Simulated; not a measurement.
# As2Ag2K4, PBE: a self-consistent calculation at fixed positions

Program: an electronic-structure code (development build), plane waves with its own PAW datasets. The cell is a known structure type with other elements put in, at an estimated volume. It was generated, and needn't be a real material.

## Input

Lengths are in Å, energies in eV and positions fractional. Keys for the starting density, mixing and convergence are left out.

```yaml
crystal:
  lattice:
    - [4.902158, 3.843595, 0.0]
    - [4.902158, -3.843595, 0.0]
    - [0.0, 0.0, -5.958722]
  atoms:
    - { symbol: As, position: [0.24794, 0.75206, 0.75] }
    - { symbol: As, position: [0.75206, 0.24794, 0.25] }
    - { symbol: Ag, position: [0.5, 0.5, 0.0] }
    - { symbol: Ag, position: [0.5, 0.5, 0.5] }
    - { symbol: K, position: [0.69043, 0.96835, 0.75] }
    - { symbol: K, position: [0.30957, 0.03165, 0.25] }
    - { symbol: K, position: [0.96835, 0.69043, 0.25] }
    - { symbol: K, position: [0.03165, 0.30957, 0.75] }
kpoints:
  mp_grid: { grid: [3, 3, 3], shift: [0.0, 0.0, 0.0] }
magnetization:
  spin_polarized: false
scf:
  occupations: { method: gaussian, width: 0.0388 }
  lower_state_search: "off"
hamiltonian:
  pseudopotentials: { kind: paw }
  xc: pbe
basis:
  ecutwfc: 420
```

## Result

- Free energy: -31047.4778 eV per cell, -3880.9347 eV per atom (its zero depends on the PAW datasets)
- Energy extrapolated to zero smearing: -31047.4778 eV per cell
- Valence electrons: 104
- k-points at the start of the run: 8
- Spin: not polarised

Electrons near each atom are the smooth valence density's integral over a sphere (radii in Å: As 1.40, Ag 1.40, K 1.40). The spheres may overlap, only waves up to 11 Å⁻¹ are summed, and the values aren't ionic charges.

| Atom | Electrons |
|---|---|
| As 1 | 14.18 |
| As 2 | 14.18 |
| Ag 3 | 18.21 |
| Ag 4 | 18.21 |
| K 5 | 7.85 |
| K 6 | 7.85 |
| K 7 | 7.85 |
| K 8 | 7.85 |

Long-wave Fourier components of the smooth valence density, as the integral over the cell of the density times exp(-iG·r), in electrons:

| h k l | d, Å | Re | Im |
|---|---|---|---|
| 0 1 0 | 6.049 | -24.5 | 0.00 |
| 1 0 0 | 6.049 | -24.5 | 0.00 |
| 1 1 0 | 4.902 | 43.1 | 0.00 |
| 0 1 1 | 4.245 | -15.1 | 0.00 |
| 0 1 -1 | 4.245 | 15.1 | 0.00 |
| 1 0 1 | 4.245 | 15.1 | 0.00 |
| 1 0 -1 | 4.245 | -15.1 | 0.00 |
| 1 -1 0 | 3.844 | 1.51 | 0.00 |
| 1 -1 1 | 3.230 | -20.5 | 0.00 |
| 1 -1 -1 | 3.230 | 20.5 | 0.00 |
| 0 2 0 | 3.025 | 7.12 | 0.00 |
| 2 0 0 | 3.025 | 7.12 | 0.00 |
| 1 2 0 | 3.008 | -37.9 | 0.00 |
| 2 1 0 | 3.008 | -37.9 | 0.00 |

This state isn't known to be the ground state.
